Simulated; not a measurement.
# WS2Li, PBE: a self-consistent calculation at fixed positions

Program: an electronic-structure code (development build), plane waves with its own PAW datasets. The cell is a known structure type with other elements put in, at an estimated volume. It was generated, and needn't be a real material.

## Input

Lengths are in Å, energies in eV and positions fractional. Keys for the starting density, mixing and convergence are left out.

```yaml
crystal:
  lattice:
    - [3.390031, 0.0, 0.0]
    - [-1.695015, 2.935855, 0.0]
    - [0.0, 0.0, 5.669018]
  atoms:
    - { symbol: W, position: [0.0, 0.0, 0.0] }
    - { symbol: S, position: [0.3333, 0.6667, 0.25] }
    - { symbol: S, position: [0.6667, 0.3333, 0.75] }
    - { symbol: Li, position: [0.0, 0.0, 0.5] }
kpoints:
  mp_grid: { grid: [6, 6, 3], shift: [0.0, 0.0, 0.0] }
magnetization:
  spin_polarized: false
scf:
  occupations: { method: cold, width: 0.0616 }
  lower_state_search: "off"
hamiltonian:
  pseudopotentials: { kind: paw }
  xc: pbe
basis:
  ecutwfc: 420
```

## Result

- Free energy: -12396.0785 eV per cell, -3099.0196 eV per atom (its zero depends on the PAW datasets)
- Energy extrapolated to zero smearing: -12396.0777 eV per cell
- Valence electrons: 29
- k-points at the start of the run: 34
- Spin: not polarised

Electrons near each atom are the smooth valence density's integral over a sphere (radii in Å: W 1.40, S 1.32, Li 1.40). The spheres may overlap, only waves up to 11 Å⁻¹ are summed, and the values aren't ionic charges.

| Atom | Electrons |
|---|---|
| W 1 | 12.68 |
| S 2 | 5.70 |
| S 3 | 5.70 |
| Li 4 | 3.32 |

Long-wave Fourier components of the smooth valence density, as its integral over the cell times exp(-iG·r), in electrons:

| h k l | d, Å | Re | Im |
|---|---|---|---|
| 0 0 1 | 5.669 | 8.92 | 0.00 |
| 0 1 0 | 2.936 | 6.50 | 0.00 |
| 1 0 0 | 2.936 | 6.50 | 0.00 |
| 1 -1 0 | 2.936 | 6.50 | 0.00 |
| 0 0 2 | 2.834 | 3.80 | 0.00 |
| 0 1 1 | 2.607 | 7.87 | 0.00 |
| 0 1 -1 | 2.607 | 0.95 | 0.00 |
| 1 0 1 | 2.607 | 0.95 | 0.00 |
| 1 0 -1 | 2.607 | 7.87 | 0.00 |
| 1 -1 1 | 2.607 | 7.87 | 0.00 |
| 1 -1 -1 | 2.607 | 0.95 | 0.00 |
| 0 1 2 | 2.039 | 6.36 | 0.00 |
| 0 1 -2 | 2.039 | 6.41 | 0.00 |
| 1 0 2 | 2.039 | 6.41 | 0.00 |

This state isn't known to be the ground state.
